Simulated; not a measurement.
# Li5Rh6Au4, r2SCAN: a self-consistent calculation at fixed positions

Program: an electronic-structure code (development build), plane waves with its own PAW datasets. The system is an isolated atom, molecule or cluster in a periodic box.

## Input

Lengths are in Å, energies in eV and positions fractional. Keys for the starting density, mixing and convergence are left out.

```yaml
crystal:
  lattice:
    - [14.232689, 0.0, 0.0]
    - [0.0, 14.232689, 0.0]
    - [0.0, 0.0, 14.232689]
  atoms:
    - { symbol: Li, position: [0.5, 0.5, 0.5] }
    - { symbol: Li, position: [0.603198643, 0.396801357, 0.603198643] }
    - { symbol: Rh, position: [0.5, 0.293602713, 0.5], spin: 1 }
    - { symbol: Au, position: [0.396801357, 0.396801357, 0.603198643] }
    - { symbol: Li, position: [0.396801357, 0.396801357, 0.396801357] }
    - { symbol: Rh, position: [0.293602713, 0.5, 0.5], spin: 1 }
    - { symbol: Au, position: [0.396801357, 0.603198643, 0.396801357] }
    - { symbol: Rh, position: [0.5, 0.706397287, 0.5], spin: 1 }
    - { symbol: Au, position: [0.603198643, 0.396801357, 0.396801357] }
    - { symbol: Li, position: [0.603198643, 0.603198643, 0.396801357] }
    - { symbol: Li, position: [0.396801357, 0.603198643, 0.603198643] }
    - { symbol: Rh, position: [0.706397287, 0.5, 0.5], spin: 1 }
    - { symbol: Rh, position: [0.5, 0.5, 0.706397287], spin: 1 }
    - { symbol: Au, position: [0.603198643, 0.603198643, 0.603198643] }
    - { symbol: Rh, position: [0.5, 0.5, 0.293602713], spin: 1 }
kpoints:
  mp_grid: { grid: [1, 1, 1], shift: [0.0, 0.0, 0.0] }
magnetization:
  spin_polarized: true
scf:
  occupations: { method: gaussian, width: 0.0456 }
hamiltonian:
  pseudopotentials: { kind: paw }
  xc: r2scan
basis:
  ecutwfc: 500
```

## Result

- Free energy: -92153.1775 eV per cell, -6143.5452 eV per atom (its zero depends on the PAW datasets)
- Energy extrapolated to zero smearing: -92153.1774 eV per cell
- Valence electrons: 193
- k-points at the start of the run: 1 (the crystal's symmetry wasn't imposed)
- Spin: collinear
- Total spin moment of the cell: about 5.0 μB

Electrons near each atom are the smooth valence density's integral over a sphere (radii in Å: Li 1.40, Rh 1.40, Au 1.40). The spheres may overlap, only waves up to 11 Å⁻¹ are summed, and the values aren't ionic charges. The spin moments are the program's own, from other spheres that don't overlap.

| Atom | Electrons | Spin moment, μB |
|---|---|---|
| Li 1 | 3.15 | -0.01 |
| Li 2 | 2.81 | -0.03 |
| Rh 3 | 16.12 | 0.70 |
| Au 4 | 17.94 | 0.13 |
| Li 5 | 2.81 | -0.03 |
| Rh 6 | 16.10 | 0.82 |
| Au 7 | 17.94 | 0.13 |
| Rh 8 | 16.10 | 0.82 |
| Au 9 | 17.93 | 0.16 |
| Li 10 | 2.81 | -0.03 |
| Li 11 | 2.80 | -0.03 |
| Rh 12 | 16.12 | 0.70 |
| Rh 13 | 16.10 | 0.82 |
| Au 14 | 17.94 | 0.13 |
| Rh 15 | 16.12 | 0.70 |

Long-wave Fourier components of the smooth valence density, as its integral over the cell times exp(-iG·r), in electrons:

| h k l | d, Å | Re | Im |
|---|---|---|---|
| 0 0 1 | 14.233 | -147 | 0.01 |
| 0 1 0 | 14.233 | -147 | 0.01 |
| 1 0 0 | 14.233 | -147 | -0.01 |
| 0 1 1 | 10.064 | 106 | -0.01 |
| 0 1 -1 | 10.064 | 106 | 0.00 |
| 1 0 1 | 10.064 | 106 | 0.00 |
| 1 0 -1 | 10.064 | 106 | 0.01 |
| 1 1 0 | 10.064 | 106 | 0.00 |
| 1 -1 0 | 10.064 | 106 | 0.01 |
| 1 1 1 | 8.217 | -70.2 | -13.4 |
| 1 1 -1 | 8.217 | -70.2 | 13.4 |
| 1 -1 1 | 8.217 | -70.2 | 13.4 |
| 1 -1 -1 | 8.217 | -70.2 | -13.4 |
| 0 0 2 | 7.116 | 60.1 | 0.00 |

This state isn't known to be the ground state.
